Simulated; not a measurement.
# N4F2Li2, PBE: a self-consistent calculation at fixed positions

Program: an electronic-structure code (development build), plane waves with its own PAW datasets. The cell is a known structure type with other elements put in, at an estimated volume. It was generated, and needn't be a real material.

## Input

Lengths are in Å, energies in eV and positions fractional. Keys for the starting density, mixing and convergence are left out.

```yaml
crystal:
  lattice:
    - [0.0, 4.277525, 0.0]
    - [4.277525, 0.0, 0.0]
    - [2.138763, 2.138763, -3.327587]
  atoms:
    - { symbol: "N", position: [0.375, 0.2949, 0.75] }
    - { symbol: "N", position: [0.7051, 0.125, 0.25] }
    - { symbol: "N", position: [0.875, 0.9551, 0.75] }
    - { symbol: "N", position: [0.0449, 0.625, 0.25] }
    - { symbol: F, position: [0.0, 0.0, 0.0] }
    - { symbol: F, position: [0.75, 0.25, 0.5] }
    - { symbol: Li, position: [0.5, 0.5, 0.0] }
    - { symbol: Li, position: [0.25, 0.75, 0.5] }
kpoints:
  mp_grid: { grid: [5, 5, 5], shift: [0.0, 0.0, 0.5] }
magnetization:
  spin_polarized: false
scf:
  occupations: { method: fermi_dirac, width: 0.0337 }
  lower_state_search: "off"
hamiltonian:
  pseudopotentials: { kind: paw }
  xc: pbe
basis:
  ecutwfc: 420
```

## Result

- Free energy: -3532.7458 eV per cell, -441.5932 eV per atom (its zero depends on the PAW datasets)
- Energy extrapolated to zero smearing: -3532.7383 eV per cell
- Valence electrons: 40
- k-points at the start of the run: 18
- Spin: not polarised

Electrons near each atom are the smooth valence density's integral over a sphere (radii in Å: N 1.02, F 0.96, Li 1.40). The spheres may overlap, only waves up to 11 Å⁻¹ are summed, and the values aren't ionic charges.

| Atom | Electrons |
|---|---|
| N 1 | 4.88 |
| N 2 | 4.88 |
| N 3 | 4.88 |
| N 4 | 4.88 |
| F 5 | 6.97 |
| F 6 | 6.97 |
| Li 7 | 3.93 |
| Li 8 | 3.93 |

Long-wave Fourier components of the smooth valence density, as its integral over the cell times exp(-iG·r), in electrons:

| h k l | d, Å | Re | Im |
|---|---|---|---|
| 0 1 1 | 3.598 | 5.86 | 5.86 |
| 1 0 1 | 3.598 | 5.86 | -5.86 |
| 0 1 0 | 3.598 | 5.86 | -5.86 |
| 1 0 0 | 3.598 | 5.86 | 5.86 |
| 1 1 0 | 2.238 | 11.4 | 8.53 |
| 1 1 2 | 2.238 | 11.4 | -8.53 |
| 1 -1 1 | 2.238 | 11.4 | 8.53 |
| 1 -1 -1 | 2.238 | 11.4 | -8.53 |
| 0 2 1 | 2.139 | 4.17 | 0.00 |
| 2 0 1 | 2.139 | 4.17 | 0.00 |
| 0 1 2 | 1.969 | 0.75 | -0.75 |
| 1 0 2 | 1.969 | 0.75 | 0.75 |
| 0 1 -1 | 1.969 | 0.75 | 0.75 |
| 1 0 -1 | 1.969 | 0.75 | -0.75 |

This state isn't known to be the ground state.
